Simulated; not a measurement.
# CdSc, a composed functional: a self-consistent calculation at fixed positions

Program: an electronic-structure code (development build), plane waves with its own PAW datasets. The cell is a known structure type with other elements put in, at an estimated volume. It was generated, and needn't be a real material.

## Input

Lengths are in Å, energies in eV and positions fractional. Keys for the starting density, mixing and convergence are left out.

```yaml
crystal:
  lattice:
    - [3.648505, 0.0, 0.0]
    - [0.0, 3.648505, 0.0]
    - [0.0, 0.0, 3.648505]
  atoms:
    - { symbol: Cd, position: [0.5, 0.5, 0.5] }
    - { symbol: Sc, position: [0.0, 0.0, 0.0] }
kpoints:
  mp_grid: { grid: [5, 5, 5], shift: [0.5, 0.5, 0.5] }
magnetization:
  spin_polarized: false
scf:
  occupations: { method: fermi_dirac }
  lower_state_search: "off"
hamiltonian:
  pseudopotentials: { kind: paw }
  xc: { exchange: { rpw86: 0.24, pbe: 0.76 }, correlation: pbe }
basis:
  ecutwfc: 420
```

## Result

- Free energy: -10406.9194 eV per cell, -5203.4597 eV per atom (its zero depends on the PAW datasets)
- Energy extrapolated to zero smearing: -10406.8879 eV per cell
- Valence electrons: 31
- k-points at the start of the run: 10
- Spin: not polarised

Electrons near each atom are the smooth valence density's integral over a sphere (radii in Å: Cd 1.40, Sc 1.40). The spheres may overlap, only waves up to 11 Å⁻¹ are summed, and the values aren't ionic charges.

| Atom | Electrons |
|---|---|
| Cd 1 | 18.78 |
| Sc 2 | 9.34 |

Long-wave Fourier components of the smooth valence density, as its integral over the cell times exp(-iG·r), in electrons:

| h k l | d, Å | Re | Im |
|---|---|---|---|
| 0 0 1 | 3.648 | -7.88 | 0.00 |
| 0 1 0 | 3.648 | -7.88 | 0.00 |
| 1 0 0 | 3.648 | -7.88 | 0.00 |
| 0 1 1 | 2.580 | 17.4 | 0.00 |
| 0 1 -1 | 2.580 | 17.4 | 0.00 |
| 1 0 1 | 2.580 | 17.4 | 0.00 |
| 1 0 -1 | 2.580 | 17.4 | 0.00 |
| 1 1 0 | 2.580 | 17.4 | 0.00 |
| 1 -1 0 | 2.580 | 17.4 | 0.00 |
| 1 1 1 | 2.107 | -5.32 | 0.00 |
| 1 1 -1 | 2.107 | -5.32 | 0.00 |
| 1 -1 1 | 2.107 | -5.32 | 0.00 |
| 1 -1 -1 | 2.107 | -5.32 | 0.00 |
| 0 0 2 | 1.824 | 11.7 | 0.00 |

This state isn't known to be the ground state.
